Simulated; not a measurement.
# SrSnHGa, a composed functional: a self-consistent calculation at fixed positions

Program: an electronic-structure code (development build), plane waves with its own PAW datasets. The cell is strained, with displaced atoms. It was generated, and needn't be a real material.

## Input

Lengths are in Å, energies in eV and positions fractional. Keys for the starting density, mixing and convergence are left out.

```yaml
crystal:
  lattice:
    - [4.302923, 0.015346, -0.143922]
    - [-2.138172, 3.687873, 0.153259]
    - [-0.166662, 0.108706, 5.132353]
  atoms:
    - { symbol: Sr, position: [0.007242, 0.022301, 0.003162] }
    - { symbol: Sn, position: [0.328026, 0.696028, 0.472671] }
    - { symbol: H, position: [0.672016, 0.332706, 0.946211] }
    - { symbol: Ga, position: [0.641896, 0.306531, 0.611657] }
kpoints:
  mp_grid: { grid: [5, 5, 4], shift: [0.0, 0.0, 0.0] }
magnetization:
  spin_polarized: false
scf:
  occupations: { method: fermi_dirac, width: 0.0157 }
  lower_state_search: "off"
hamiltonian:
  pseudopotentials: { kind: paw }
  xc: { exchange: { rpbe: 0.36, rpw86: 0.64 }, correlation: pbe }
basis:
  ecutwfc: 420
```

## Result

- Free energy: -13451.1522 eV per cell, -3362.7880 eV per atom (its zero depends on the PAW datasets)
- Energy extrapolated to zero smearing: -13451.1520 eV per cell
- Valence electrons: 38
- k-points at the start of the run: 51
- Spin: not polarised

Electrons near each atom are the smooth valence density's integral over a sphere (radii in Å: Sr 1.40, Sn 1.40, H 0.66, Ga 1.40). The spheres may overlap, only waves up to 11 Å⁻¹ are summed, and the values aren't ionic charges.

| Atom | Electrons |
|---|---|
| Sr 1 | 8.07 |
| Sn 2 | 12.53 |
| H 3 | 0.70 |
| Ga 4 | 12.37 |

Long-wave Fourier components of the smooth valence density, as its integral over the cell times exp(-iG·r), in electrons:

| h k l | d, Å | Re | Im |
|---|---|---|---|
| 0 0 1 | 5.120 | -11.7 | 5.47 |
| 1 0 0 | 3.728 | -5.57 | -0.24 |
| 1 -1 0 | 3.699 | -6.46 | -1.70 |
| 0 1 0 | 3.693 | -1.49 | -1.85 |
| 1 -1 -1 | 3.117 | 7.24 | 2.08 |
| 1 0 -1 | 3.066 | 18.8 | 5.43 |
| 0 1 1 | 3.059 | 16.7 | -4.21 |
| 1 0 1 | 2.965 | 6.30 | -1.13 |
| 0 1 -1 | 2.935 | 2.16 | -0.48 |
| 1 -1 1 | 2.892 | 18.9 | -2.24 |
| 0 0 2 | 2.560 | 12.2 | -5.60 |
| 1 -1 -2 | 2.187 | 5.71 | 0.72 |
| 0 1 2 | 2.148 | -7.93 | 4.68 |
| 2 -1 0 | 2.148 | 16.0 | 2.54 |

This state isn't known to be the ground state.
